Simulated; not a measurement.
# S4C3N4Ag4, PBE: a self-consistent calculation at fixed positions

Program: an electronic-structure code (development build), plane waves with its own PAW datasets. The cell is a crystal's, with a point defect. It was generated, and needn't be a real material.

## Input

Lengths are in Å, energies in eV and positions fractional. Keys for the starting density, mixing and convergence are left out.

```yaml
crystal:
  lattice:
    - [4.213392, -0.038378, 0.02636]
    - [-0.066201, 7.016681, -0.118399]
    - [0.07243, -0.188601, 11.42166]
  atoms:
    - { symbol: S, position: [0.999357, 0.524842, 0.241392] }
    - { symbol: S, position: [0.504505, 0.975372, 0.738625] }
    - { symbol: S, position: [0.003921, 0.473327, 0.761724] }
    - { symbol: S, position: [0.508145, 0.025244, 0.258092] }
    - { symbol: C, position: [0.000255, 0.659495, 0.109646] }
    - { symbol: C, position: [0.50287, 0.844635, 0.605638] }
    - { symbol: C, position: [0.001628, 0.342991, 0.894079] }
    - { symbol: "N", position: [0.001343, 0.755664, 0.028214] }
    - { symbol: "N", position: [0.505413, 0.742959, 0.52851] }
    - { symbol: "N", position: [0.002893, 0.242075, 0.970966] }
    - { symbol: "N", position: [0.494781, 0.260569, 0.471351] }
    - { symbol: Ag, position: [0.005166, 0.170606, 0.141803] }
    - { symbol: Ag, position: [0.502355, 0.329639, 0.641722] }
    - { symbol: Ag, position: [0.000132, 0.831095, 0.856033] }
    - { symbol: Ag, position: [0.50826, 0.674745, 0.355879] }
kpoints:
  mp_grid: { grid: [4, 3, 2], shift: [0.0, 0.5, 0.5] }
magnetization:
  spin_polarized: false
scf:
  occupations: { method: fermi_dirac }
  lower_state_search: "off"
hamiltonian:
  pseudopotentials: { kind: paw }
  xc: pbe
total_charge: 1
basis:
  ecutwfc: 420
```

## Result

- Free energy: -36251.7347 eV per cell, -2416.7823 eV per atom (its zero depends on the PAW datasets)
- Energy extrapolated to zero smearing: -36251.5628 eV per cell
- Valence electrons: 131
- k-points at the start of the run: 12
- Spin: not polarised

Electrons near each atom are the smooth valence density's integral over a sphere (radii in Å: S 1.32, C 1.06, N 1.02, Ag 1.40). The spheres may overlap, only waves up to 11 Å⁻¹ are summed, and the values aren't ionic charges.

| Atom | Electrons |
|---|---|
| S 1 | 5.33 |
| S 2 | 5.42 |
| S 3 | 5.36 |
| S 4 | 4.87 |
| C 5 | 4.63 |
| C 6 | 4.91 |
| C 7 | 4.73 |
| N 8 | 5.32 |
| N 9 | 5.48 |
| N 10 | 5.39 |
| N 11 | 4.24 |
| Ag 12 | 17.96 |
| Ag 13 | 17.96 |
| Ag 14 | 17.99 |
| Ag 15 | 17.98 |

Long-wave Fourier components of the smooth valence density, as its integral over the cell times exp(-iG·r), in electrons:

| h k l | d, Å | Re | Im |
|---|---|---|---|
| 0 0 1 | 11.416 | 2.96 | 2.18 |
| 0 1 0 | 7.013 | -1.30 | 3.08 |
| 0 1 -1 | 6.066 | 13.3 | -3.59 |
| 0 1 1 | 5.889 | 17.2 | -1.24 |
| 0 0 2 | 5.708 | -14.6 | -3.33 |
| 0 1 -2 | 4.501 | 39.3 | 1.34 |
| 0 1 2 | 4.357 | -40.0 | -1.60 |
| 1 0 0 | 4.213 | 3.04 | 0.65 |
| 1 0 1 | 3.968 | 60.0 | -2.53 |
| 1 0 -1 | 3.937 | 59.3 | 0.28 |
| 0 0 3 | 3.805 | -1.32 | 2.64 |
| 1 -1 0 | 3.641 | 11.6 | 2.28 |
| 1 1 0 | 3.583 | 9.22 | -2.85 |
| 0 2 0 | 3.506 | -36.2 | 3.04 |

This state isn't known to be the ground state.
